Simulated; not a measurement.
# Ta4Sn8, a composed functional: a self-consistent calculation at fixed positions

Program: an electronic-structure code (development build), plane waves with its own PAW datasets. The cell is a slab in vacuum. It was generated, and needn't be a real material.

## Input

Lengths are in Å, energies in eV and positions fractional. Keys for the starting density, mixing and convergence are left out.

```yaml
crystal:
  lattice:
    - [5.579114, 0.0, 0.0]
    - [3.00999, 4.916671, 0.0]
    - [0.0, 0.0, 24.96686342]
  atoms:
    - { symbol: Ta, position: [0.042786, 0.902816, 0.43795376] }
    - { symbol: Ta, position: [0.075528, 0.405007, 0.62872431] }
    - { symbol: Ta, position: [0.520025, 0.966365, 0.43678598] }
    - { symbol: Ta, position: [0.589396, 0.907615, 0.62873853] }
    - { symbol: Sn, position: [0.352953, 0.772919, 0.34134486] }
    - { symbol: Sn, position: [0.670866, 0.127489, 0.34045126] }
    - { symbol: Sn, position: [0.183238, 0.107054, 0.53260283] }
    - { symbol: Sn, position: [0.884289, 0.7504, 0.53688601] }
    - { symbol: Sn, position: [0.086426, 0.916295, 0.65954875] }
    - { symbol: Sn, position: [0.040203, 0.418089, 0.4022565] }
    - { symbol: Sn, position: [0.577008, 0.407615, 0.59440198] }
    - { symbol: Sn, position: [0.52481, 0.426918, 0.46231449] }
kpoints:
  mp_grid: { grid: [4, 4, 1], shift: [0.5, 0.5, 0.0] }
magnetization:
  spin_polarized: false
scf:
  occupations: { method: gaussian, width: 0.0429 }
  lower_state_search: "off"
hamiltonian:
  pseudopotentials: { kind: paw }
  xc: { exchange: r2scan, correlation: pbe }
efield:
  axis: 3
  dipole_correction: true
basis:
  ecutwfc: 500
```

## Result

- Free energy: -88068.8406 eV per cell, -7339.0701 eV per atom (its zero depends on the PAW datasets)
- Energy extrapolated to zero smearing: -88068.8352 eV per cell
- Valence electrons: 164
- k-points at the start of the run: 8
- Spin: not polarised

Electrons near each atom are the smooth valence density's integral over a sphere (radii in Å: Ta 1.40, Sn 1.40). The spheres may overlap, only waves up to 11 Å⁻¹ are summed, and the values aren't ionic charges.

| Atom | Electrons |
|---|---|
| Ta 1 | 11.30 |
| Ta 2 | 11.17 |
| Ta 3 | 11.31 |
| Ta 4 | 11.19 |
| Sn 5 | 12.17 |
| Sn 6 | 12.16 |
| Sn 7 | 12.31 |
| Sn 8 | 12.38 |
| Sn 9 | 12.28 |
| Sn 10 | 12.28 |
| Sn 11 | 12.29 |
| Sn 12 | 12.39 |

Long-wave Fourier components of the smooth valence density, as its integral over the cell times exp(-iG·r), in electrons:

| h k l | d, Å | Re | Im |
|---|---|---|---|
| 0 0 1 | 24.967 | -127 | -0.39 |
| 0 0 2 | 12.483 | 45.5 | 0.00 |
| 0 0 3 | 8.322 | 22.9 | -0.78 |
| 0 0 4 | 6.242 | -40.7 | 5.42 |
| 0 0 5 | 4.993 | 18.2 | -12.7 |
| 1 1 0 | 4.945 | 2.88 | 2.71 |
| 0 1 0 | 4.917 | 16.7 | 3.96 |
| 1 1 1 | 4.851 | 4.38 | -8.34 |
| 1 1 -1 | 4.851 | -2.02 | 4.30 |
| 0 1 1 | 4.824 | -11.0 | -3.54 |
| 0 1 -1 | 4.824 | -8.75 | 0.59 |
| 1 0 0 | 4.758 | 0.30 | -4.01 |
| 1 0 1 | 4.674 | -0.32 | 14.4 |
| 1 0 -1 | 4.674 | -1.87 | -9.61 |

This state isn't known to be the ground state.
